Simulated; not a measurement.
# Ga2CaP2, PBE: a self-consistent calculation at fixed positions

Program: an electronic-structure code (development build), plane waves with its own PAW datasets. The cell is disordered. It was generated, and needn't be a real material.

## Input

Lengths are in Å, energies in eV and positions fractional. Keys for the starting density, mixing and convergence are left out.

```yaml
crystal:
  lattice:
    - [4.22906, -0.384606, 1.774512]
    - [-0.398933, 5.124674, -0.219108]
    - [-2.761256, 0.869416, 4.062651]
  atoms:
    - { symbol: Ga, position: [0.671223, 0.010022, 0.022078] }
    - { symbol: Ga, position: [0.099808, 0.588814, 0.922691] }
    - { symbol: Ca, position: [0.277844, 0.157185, 0.425254] }
    - { symbol: P, position: [0.551884, 0.658608, 0.666653] }
    - { symbol: P, position: [0.924659, 0.610708, 0.381279] }
kpoints:
  mp_grid: { grid: [4, 4, 4], shift: [0.5, 0.0, 0.0] }
magnetization:
  spin_polarized: false
scf:
  occupations: { method: fermi_dirac }
  lower_state_search: "off"
hamiltonian:
  pseudopotentials: { kind: paw }
  xc: pbe
basis:
  ecutwfc: 420
```

## Result

- Free energy: -10894.9409 eV per cell, -2178.9882 eV per atom (its zero depends on the PAW datasets)
- Energy extrapolated to zero smearing: -10894.8961 eV per cell
- Valence electrons: 46
- k-points at the start of the run: 32
- Spin: not polarised

Electrons near each atom are the smooth valence density's integral over a sphere (radii in Å: Ga 1.40, Ca 1.40, P 1.39). The spheres may overlap, only waves up to 11 Å⁻¹ are summed, and the values aren't ionic charges.

| Atom | Electrons |
|---|---|
| Ga 1 | 11.77 |
| Ga 2 | 11.90 |
| Ca 3 | 8.45 |
| P 4 | 4.38 |
| P 5 | 4.38 |

Long-wave Fourier components of the smooth valence density, as its integral over the cell times exp(-iG·r), in electrons:

| h k l | d, Å | Re | Im |
|---|---|---|---|
| 0 1 0 | 5.011 | 1.30 | 3.92 |
| 0 0 1 | 4.822 | 9.75 | 0.79 |
| 1 0 0 | 4.457 | 2.13 | -1.56 |
| 0 1 1 | 3.772 | -4.50 | -0.31 |
| 1 0 -1 | 3.622 | 1.85 | 6.65 |
| 1 -1 0 | 3.585 | -9.55 | 3.97 |
| 1 -1 -1 | 3.312 | -13.9 | 16.7 |
| 0 1 -1 | 3.238 | 6.25 | 12.7 |
| 1 1 0 | 3.123 | -14.0 | 13.2 |
| 1 0 1 | 3.009 | 3.91 | 9.10 |
| 1 1 -1 | 2.663 | 0.83 | 14.5 |
| 1 1 1 | 2.581 | -3.77 | 18.4 |
| 1 -1 1 | 2.578 | -17.0 | 7.11 |
| 0 2 0 | 2.505 | 9.57 | -14.4 |

This state isn't known to be the ground state.
